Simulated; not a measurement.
# SnLa3, a composed functional: a self-consistent calculation at fixed positions

Program: an electronic-structure code (development build), plane waves with its own PAW datasets. The cell matches entry 1523787 of the Crystallography Open Database, at 0.993 times its volume per atom.

## Input

Lengths are in Å, energies in eV and positions fractional. Keys for the starting density, mixing and convergence are left out.

```yaml
crystal:
  lattice:
    - [5.113668, 0.0, 0.0]
    - [0.0, 5.113668, 0.0]
    - [0.0, 0.0, 5.113668]
  atoms:
    - { symbol: Sn, position: [0.0, 0.0, 0.0] }
    - { symbol: La, position: [0.0, 0.5, 0.5] }
    - { symbol: La, position: [0.5, 0.0, 0.5] }
    - { symbol: La, position: [0.5, 0.5, 0.0] }
kpoints:
  mp_grid: { grid: [2, 2, 2], shift: [0, 0, 0] }
magnetization:
  spin_polarized: false
scf:
  occupations: { method: fermi_dirac }
hamiltonian:
  pseudopotentials: { kind: paw }
  xc:
    exchange: pbe
    correlation: pbe
    exx: { coeff: 0.115, omega: 0.213 }
basis:
  ecutwfc: 420
```

## Result

The hybrid ran on the mesh above. Its free energy and density were then corrected to a 4×4×4 mesh, by adding the change that a PBE run showed between the two meshes.

- Free energy: -24784.4430 eV per cell, -6196.1108 eV per atom (its zero depends on the PAW datasets)
- Valence electrons: 47
- k-points at the start of the run: 4
- Spin: not polarised

Electrons near each atom are the smooth valence density's integral over a sphere (radii in Å: Sn 1.40, La 1.40). The spheres may overlap, only waves up to 11 Å⁻¹ are summed, and the values aren't ionic charges.

| Atom | Electrons |
|---|---|
| Sn 1 | 12.23 |
| La 2 | 8.25 |
| La 3 | 8.25 |
| La 4 | 8.25 |

Long-wave Fourier components of the smooth valence density, as its integral over the cell times exp(-iG·r), in electrons:

| h k l | d, Å | Re | Im |
|---|---|---|---|
| 0 0 1 | 5.114 | 3.94 | 0.00 |
| 0 1 0 | 5.114 | 3.94 | 0.00 |
| 1 0 0 | 5.114 | 3.94 | 0.00 |
| 0 1 1 | 3.616 | 4.32 | 0.00 |
| 0 1 -1 | 3.616 | 4.32 | 0.00 |
| 1 0 1 | 3.616 | 4.32 | 0.00 |
| 1 0 -1 | 3.616 | 4.32 | 0.00 |
| 1 1 0 | 3.616 | 4.32 | 0.00 |
| 1 -1 0 | 3.616 | 4.32 | 0.00 |
| 1 1 1 | 2.952 | 19.5 | 0.00 |
| 1 1 -1 | 2.952 | 19.5 | 0.00 |
| 1 -1 1 | 2.952 | 19.5 | 0.00 |
| 1 -1 -1 | 2.952 | 19.5 | 0.00 |
| 0 0 2 | 2.557 | 15.6 | 0.00 |

This state isn't known to be the ground state.
